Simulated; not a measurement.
# TeAg2, a composed functional: a self-consistent calculation at fixed positions

Program: an electronic-structure code (development build), plane waves with its own PAW datasets. The cell is a known structure type with other elements put in, then strained and with its atoms displaced. It was generated, and needn't be a real material.

## Input

Lengths are in Å, energies in eV and positions fractional. Keys for the starting density, mixing and convergence are left out.

```yaml
crystal:
  lattice:
    - [-0.016624, 3.673851, 3.617188]
    - [3.644383, -0.016825, 3.617389]
    - [3.624778, 3.654447, 0.00278]
  atoms:
    - { symbol: Te, position: [0.958091, 0.997231, 0.969633] }
    - { symbol: Ag, position: [0.195513, 0.271616, 0.249259] }
    - { symbol: Ag, position: [0.712372, 0.751995, 0.797714] }
kpoints:
  mp_grid: { grid: [4, 4, 4], shift: [0.5, 0.5, 0.5] }
magnetization:
  spin_polarized: false
scf:
  occupations: { method: fermi_dirac }
  lower_state_search: "off"
hamiltonian:
  pseudopotentials: { kind: paw }
  xc: { exchange: { pbe: 0.79, rpbe: 0.21 }, correlation: pbe }
basis:
  ecutwfc: 420
```

## Result

- Free energy: -22165.9303 eV per cell, -7388.6434 eV per atom (its zero depends on the PAW datasets)
- Energy extrapolated to zero smearing: -22165.9277 eV per cell
- Valence electrons: 54
- k-points at the start of the run: 32
- Spin: not polarised

Electrons near each atom are the smooth valence density's integral over a sphere (radii in Å: Te 1.40, Ag 1.40). The spheres may overlap, only waves up to 11 Å⁻¹ are summed, and the values aren't ionic charges.

| Atom | Electrons |
|---|---|
| Te 1 | 14.00 |
| Ag 2 | 17.81 |
| Ag 3 | 17.84 |

Long-wave Fourier components of the smooth valence density, as the integral over the cell of the density times exp(-iG·r), in electrons:

| h k l | d, Å | Re | Im |
|---|---|---|---|
| 0 1 0 | 4.221 | 10.0 | 0.34 |
| 1 0 0 | 4.221 | 13.0 | 3.55 |
| 1 1 1 | 4.196 | 6.20 | 5.11 |
| 0 0 1 | 4.191 | 16.2 | 1.57 |
| 1 0 1 | 3.672 | -17.9 | 0.88 |
| 0 1 1 | 3.643 | -17.0 | 8.53 |
| 1 1 0 | 3.616 | -17.3 | -3.04 |
| 1 -1 0 | 2.599 | 28.8 | 9.95 |
| 2 1 1 | 2.578 | 26.6 | 13.0 |
| 0 1 -1 | 2.576 | 29.7 | 0.23 |
| 1 1 2 | 2.574 | 27.7 | 3.19 |
| 1 2 1 | 2.567 | 29.3 | 3.58 |
| 1 0 -1 | 2.565 | 28.1 | 9.98 |
| 2 0 1 | 2.216 | 0.62 | 2.42 |

This state isn't known to be the ground state.
